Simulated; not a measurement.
# NiGeCu2S4, PBE: a self-consistent calculation at fixed positions

Program: an electronic-structure code (development build), plane waves with its own PAW datasets. The cell is a known structure type with other elements put in, then strained and with its atoms displaced. It was generated, and needn't be a real material.

## Input

Lengths are in Å, energies in eV and positions fractional. Keys for the starting density, mixing and convergence are left out.

```yaml
crystal:
  lattice:
    - [-0.02416, 5.438158, -0.012259]
    - [5.33517, -0.02416, 0.030182]
    - [2.625932, 2.719011, -5.230088]
  atoms:
    - { symbol: Ni, position: [0.022732, 0.993442, 0.018574] }
    - { symbol: Ge, position: [0.532143, 0.492422, 0.025847] }
    - { symbol: Cu, position: [0.757862, 0.282606, 0.456162] }
    - { symbol: Cu, position: [0.273649, 0.752558, 0.463954] }
    - { symbol: S, position: [0.410468, 0.406826, 0.740557] }
    - { symbol: S, position: [0.641874, 0.11811, 0.237462] }
    - { symbol: S, position: [0.840025, 0.853198, 0.776556] }
    - { symbol: S, position: [0.152047, 0.596149, 0.266578] }
kpoints:
  mp_grid: { grid: [4, 4, 4], shift: [0.5, 0.0, 0.5] }
magnetization:
  spin_polarized: false
scf:
  occupations: { method: fermi_dirac }
  lower_state_search: "off"
hamiltonian:
  pseudopotentials: { kind: paw }
  xc: pbe
basis:
  ecutwfc: 420
```

## Result

- Free energy: -26994.5992 eV per cell, -3374.3249 eV per atom (its zero depends on the PAW datasets)
- Energy extrapolated to zero smearing: -26994.4842 eV per cell
- Valence electrons: 94
- k-points at the start of the run: 32
- Spin: not polarised

Electrons near each atom are the smooth valence density's integral over a sphere (radii in Å: Ni 1.38, Ge 1.40, Cu 1.40, S 1.32). The spheres may overlap, only waves up to 11 Å⁻¹ are summed, and the values aren't ionic charges.

| Atom | Electrons |
|---|---|
| Ni 1 | 17.38 |
| Ge 2 | 13.47 |
| Cu 3 | 18.69 |
| Cu 4 | 18.78 |
| S 5 | 5.34 |
| S 6 | 5.59 |
| S 7 | 5.46 |
| S 8 | 5.62 |

Long-wave Fourier components of the smooth valence density, as its integral over the cell times exp(-iG·r), in electrons:

| h k l | d, Å | Re | Im |
|---|---|---|---|
| 0 0 1 | 5.239 | -4.97 | -12.3 |
| 1 0 1 | 4.835 | 5.59 | 0.68 |
| 1 0 0 | 4.818 | 1.06 | 1.44 |
| 0 1 0 | 4.776 | -0.32 | 1.06 |
| 0 1 1 | 4.732 | 6.39 | 0.03 |
| 1 -1 0 | 3.825 | -6.20 | -3.74 |
| 1 1 1 | 3.791 | -6.80 | -7.60 |
| 1 -1 1 | 3.106 | 51.7 | 10.3 |
| 1 1 0 | 3.079 | 52.2 | 1.49 |
| 1 -1 -1 | 3.073 | 50.9 | -19.3 |
| 1 1 2 | 3.064 | 48.6 | -11.1 |
| 1 0 2 | 2.945 | 2.59 | -0.63 |
| 0 1 -1 | 2.937 | 8.90 | -0.54 |
| 1 0 -1 | 2.933 | 5.67 | 1.26 |

This state isn't known to be the ground state.
